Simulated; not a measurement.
# Nb2O4Na2, r2SCAN with spin-orbit coupling: a self-consistent calculation at fixed positions

Program: an electronic-structure code (development build), plane waves with its own PAW datasets. The cell is strained, with displaced atoms. It was generated, and needn't be a real material.

## Input

Lengths are in Å, energies in eV and positions fractional. Keys for the starting density, mixing and convergence are left out.

```yaml
crystal:
  lattice:
    - [2.898572, 0.036903, 0.111896]
    - [-1.417327, 2.571885, -0.080189]
    - [0.441032, -0.110324, 11.552683]
  atoms:
    - { symbol: Nb, position: [0.689462, 0.33346, 0.258923], spin: 1, spin_axis: [0.03815, -0.00954, 0.99923] }
    - { symbol: Nb, position: [0.319094, 0.670748, 0.747731], spin: 1, spin_axis: [0.03815, -0.00954, 0.99923] }
    - { symbol: O, position: [0.336076, 0.696969, 0.144618] }
    - { symbol: O, position: [0.69385, 0.335235, 0.639088] }
    - { symbol: O, position: [0.326976, 0.671945, 0.361212] }
    - { symbol: O, position: [0.718661, 0.334625, 0.866279] }
    - { symbol: Na, position: [0.968643, 0.969881, 0.994818] }
    - { symbol: Na, position: [0.072657, 0.02017, 0.488988] }
kpoints:
  mp_grid: { grid: [7, 7, 2], shift: [0.0, 0.5, 0.0] }
magnetization:
  noncollinear: true
  spin_orbit: true
scf:
  occupations: { method: methfessel_paxton, width: 0.0218 }
hamiltonian:
  pseudopotentials: { kind: paw_fr }
  xc: r2scan
basis:
  ecutwfc: 500
```

## Result

- Free energy: -14376.0103 eV per cell, -1797.0013 eV per atom (its zero depends on the PAW datasets)
- Energy extrapolated to zero smearing: -14376.0103 eV per cell
- Valence electrons: 68
- k-points at the start of the run: 98
- Spin: spinor wavefunctions, with every site's spin moment under 0.01 μB

Electrons near each atom are the smooth valence density's integral over a sphere (radii in Å: Nb 1.40, O 0.95, Na 1.40). The spheres may overlap, only waves up to 11 Å⁻¹ are summed, and the values aren't ionic charges.

| Atom | Electrons |
|---|---|
| Nb 1 | 11.91 |
| Nb 2 | 11.78 |
| O 3 | 5.77 |
| O 4 | 5.80 |
| O 5 | 5.88 |
| O 6 | 5.79 |
| Na 7 | 8.60 |
| Na 8 | 8.69 |

Long-wave Fourier components of the smooth valence density, as the integral over the cell of the density times exp(-iG·r), in electrons:

| h k l | d, Å | Re | Im |
|---|---|---|---|
| 0 0 1 | 11.525 | -0.85 | -0.56 |
| 0 0 2 | 5.763 | -9.04 | 2.64 |
| 0 0 3 | 3.842 | 1.93 | -0.01 |
| 0 0 4 | 2.881 | 9.23 | 2.71 |
| 0 1 0 | 2.589 | -0.40 | 0.88 |
| 1 0 0 | 2.553 | 1.36 | -0.69 |
| 0 1 -1 | 2.537 | -0.66 | 2.79 |
| 1 0 1 | 2.524 | -0.41 | 5.08 |
| 0 1 1 | 2.515 | 1.71 | 1.40 |
| 1 -1 0 | 2.497 | -4.53 | -1.27 |
| 1 -1 1 | 2.480 | 0.58 | 1.69 |
| 1 0 -1 | 2.463 | 2.39 | 3.12 |
| 1 -1 -1 | 2.403 | -0.49 | 2.57 |
| 1 0 2 | 2.386 | 15.7 | 0.49 |

This state isn't known to be the ground state.
